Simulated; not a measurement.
# Ho3Ag3Ge3, PBE: a self-consistent calculation at fixed positions

Program: an electronic-structure code (development build), plane waves with its own PAW datasets. The cell is strained, with displaced atoms. It was generated, and needn't be a real material.

## Input

Lengths are in Å, energies in eV and positions fractional. Keys for the starting density, mixing and convergence are left out.

```yaml
crystal:
  lattice:
    - [7.080289, -0.038249, -0.076665]
    - [-3.573269, 6.078329, 0.05282]
    - [-0.045292, 0.009883, 4.219512]
  atoms:
    - { symbol: Ho, position: [0.573818, 0.984119, 0.024283] }
    - { symbol: Ho, position: [0.413019, 0.421868, 0.994166] }
    - { symbol: Ho, position: [0.004821, 0.553405, 0.012408] }
    - { symbol: Ag, position: [0.346695, 0.677319, 0.534477] }
    - { symbol: Ag, position: [0.649679, 0.343373, 0.490658] }
    - { symbol: Ag, position: [0.012167, 0.008481, 0.026872] }
    - { symbol: Ge, position: [0.249419, 0.006087, 0.499641] }
    - { symbol: Ge, position: [0.765903, 0.763392, 0.455324] }
    - { symbol: Ge, position: [0.996467, 0.258973, 0.460708] }
kpoints:
  mp_grid: { grid: [3, 3, 4], shift: [0.0, 0.5, 0.5] }
magnetization:
  spin_polarized: false
scf:
  occupations: { method: fermi_dirac }
  lower_state_search: "off"
hamiltonian:
  pseudopotentials: { kind: paw }
  xc: pbe
basis:
  ecutwfc: 420
```

## Result

- Free energy: -69610.1876 eV per cell, -7734.4653 eV per atom (its zero depends on the PAW datasets)
- Energy extrapolated to zero smearing: -69609.1619 eV per cell
- Valence electrons: 162
- k-points at the start of the run: 18
- Spin: not polarised

Electrons near each atom are the smooth valence density's integral over a sphere (radii in Å: Ho 1.40, Ag 1.40, Ge 1.40). The spheres may overlap, only waves up to 11 Å⁻¹ are summed, and the values aren't ionic charges.

| Atom | Electrons |
|---|---|
| Ho 1 | 19.04 |
| Ho 2 | 19.04 |
| Ho 3 | 19.01 |
| Ag 4 | 18.32 |
| Ag 5 | 18.32 |
| Ag 6 | 18.31 |
| Ge 7 | 12.97 |
| Ge 8 | 12.98 |
| Ge 9 | 12.99 |

Long-wave Fourier components of the smooth valence density, as its integral over the cell times exp(-iG·r), in electrons:

| h k l | d, Å | Re | Im |
|---|---|---|---|
| 1 -1 0 | 6.141 | 0.18 | 3.67 |
| 1 0 0 | 6.084 | -2.74 | -3.21 |
| 0 1 0 | 6.059 | -2.37 | -1.10 |
| 0 0 1 | 4.219 | 0.49 | -9.32 |
| 2 -1 0 | 3.539 | 11.9 | -3.90 |
| 1 -2 0 | 3.525 | 19.3 | 6.41 |
| 1 -1 -1 | 3.512 | 3.79 | 8.23 |
| 1 0 -1 | 3.493 | 0.22 | 3.51 |
| 1 1 0 | 3.492 | 10.1 | 1.12 |
| 0 1 1 | 3.470 | 1.80 | -6.43 |
| 0 1 -1 | 3.455 | 6.39 | 3.41 |
| 1 -1 1 | 3.444 | 3.53 | 2.96 |
| 1 0 1 | 3.441 | 14.4 | -8.44 |
| 2 -2 0 | 3.071 | 17.5 | -8.89 |

This state isn't known to be the ground state.
